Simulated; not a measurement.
# Be6F12, r2SCAN: a self-consistent calculation at fixed positions

Program: an electronic-structure code (development build), plane waves with its own PAW datasets. The cell is strained, with displaced atoms. It was generated, and needn't be a real material.

## Input

Lengths are in Å, energies in eV and positions fractional. Keys for the starting density, mixing and convergence are left out.

```yaml
crystal:
  lattice:
    - [4.440403, -0.092329, -5.078101]
    - [-2.362912, 4.156565, -0.056736]
    - [4.798798, -0.030328, 5.402143]
  atoms:
    - { symbol: Be, position: [0.062394, 0.000148, 0.403992] }
    - { symbol: Be, position: [0.567399, 0.998455, 0.902072] }
    - { symbol: Be, position: [0.16934, 0.474361, 0.835737] }
    - { symbol: Be, position: [0.668074, 0.471347, 0.331389] }
    - { symbol: Be, position: [0.259626, 0.528934, 0.262581] }
    - { symbol: Be, position: [0.767651, 0.526552, 0.7659] }
    - { symbol: F, position: [0.099611, 0.269964, 0.316439] }
    - { symbol: F, position: [0.613937, 0.280861, 0.81713] }
    - { symbol: F, position: [0.086647, 0.147008, 0.631603] }
    - { symbol: F, position: [0.58707, 0.132041, 0.133409] }
    - { symbol: F, position: [0.481482, 0.575518, 0.36585] }
    - { symbol: F, position: [0.982128, 0.579842, 0.867745] }
    - { symbol: F, position: [0.242611, 0.420348, 0.029606] }
    - { symbol: F, position: [0.745584, 0.419307, 0.524686] }
    - { symbol: F, position: [0.346842, 0.729287, 0.799668] }
    - { symbol: F, position: [0.847244, 0.739391, 0.309324] }
    - { symbol: F, position: [0.225821, 0.843799, 0.349095] }
    - { symbol: F, position: [0.731569, 0.846332, 0.848687] }
kpoints:
  mp_grid: { grid: [3, 5, 3], shift: [0.5, 0.0, 0.5] }
magnetization:
  spin_polarized: false
scf:
  occupations: { method: fermi_dirac }
  lower_state_search: "off"
hamiltonian:
  pseudopotentials: { kind: paw }
  xc: r2scan
basis:
  ecutwfc: 500
```

## Result

- Free energy: -10304.7262 eV per cell, -572.4848 eV per atom (its zero depends on the PAW datasets)
- Energy extrapolated to zero smearing: -10304.7262 eV per cell
- Valence electrons: 96
- k-points at the start of the run: 23
- Spin: not polarised

Electrons near each atom are the smooth valence density's integral over a sphere (radii in Å: Be 1.31, F 0.96). The spheres may overlap, only waves up to 11 Å⁻¹ are summed, and the values aren't ionic charges.

| Atom | Electrons |
|---|---|
| Be 1 | 6.37 |
| Be 2 | 5.83 |
| Be 3 | 5.70 |
| Be 4 | 5.74 |
| Be 5 | 6.12 |
| Be 6 | 6.54 |
| F 7 | 6.85 |
| F 8 | 6.87 |
| F 9 | 6.85 |
| F 10 | 6.84 |
| F 11 | 6.89 |
| F 12 | 6.91 |
| F 13 | 6.85 |
| F 14 | 6.84 |
| F 15 | 6.88 |
| F 16 | 6.90 |
| F 17 | 6.87 |
| F 18 | 6.87 |

Long-wave Fourier components of the smooth valence density, as its integral over the cell times exp(-iG·r), in electrons:

| h k l | d, Å | Re | Im |
|---|---|---|---|
| 0 0 1 | 6.546 | -0.39 | -0.19 |
| 1 0 0 | 6.141 | 0.84 | 0.53 |
| 1 0 -1 | 5.230 | 0.08 | -0.07 |
| 0 1 -1 | 4.388 | 0.09 | 0.88 |
| 1 -1 0 | 4.308 | -0.07 | 0.82 |
| 0 1 0 | 4.125 | -11.6 | 0.69 |
| 1 -1 1 | 4.071 | -11.3 | -0.17 |
| 1 0 1 | 3.979 | -13.0 | -0.08 |
| 0 1 -2 | 3.301 | 16.6 | 0.74 |
| 1 0 -2 | 3.275 | 1.40 | -0.55 |
| 0 0 2 | 3.273 | -12.9 | 25.0 |
| 1 -1 -1 | 3.260 | -9.40 | 13.9 |
| 1 1 -1 | 3.218 | -15.4 | 23.1 |
| 2 -1 0 | 3.131 | 27.7 | -0.09 |

This state isn't known to be the ground state.
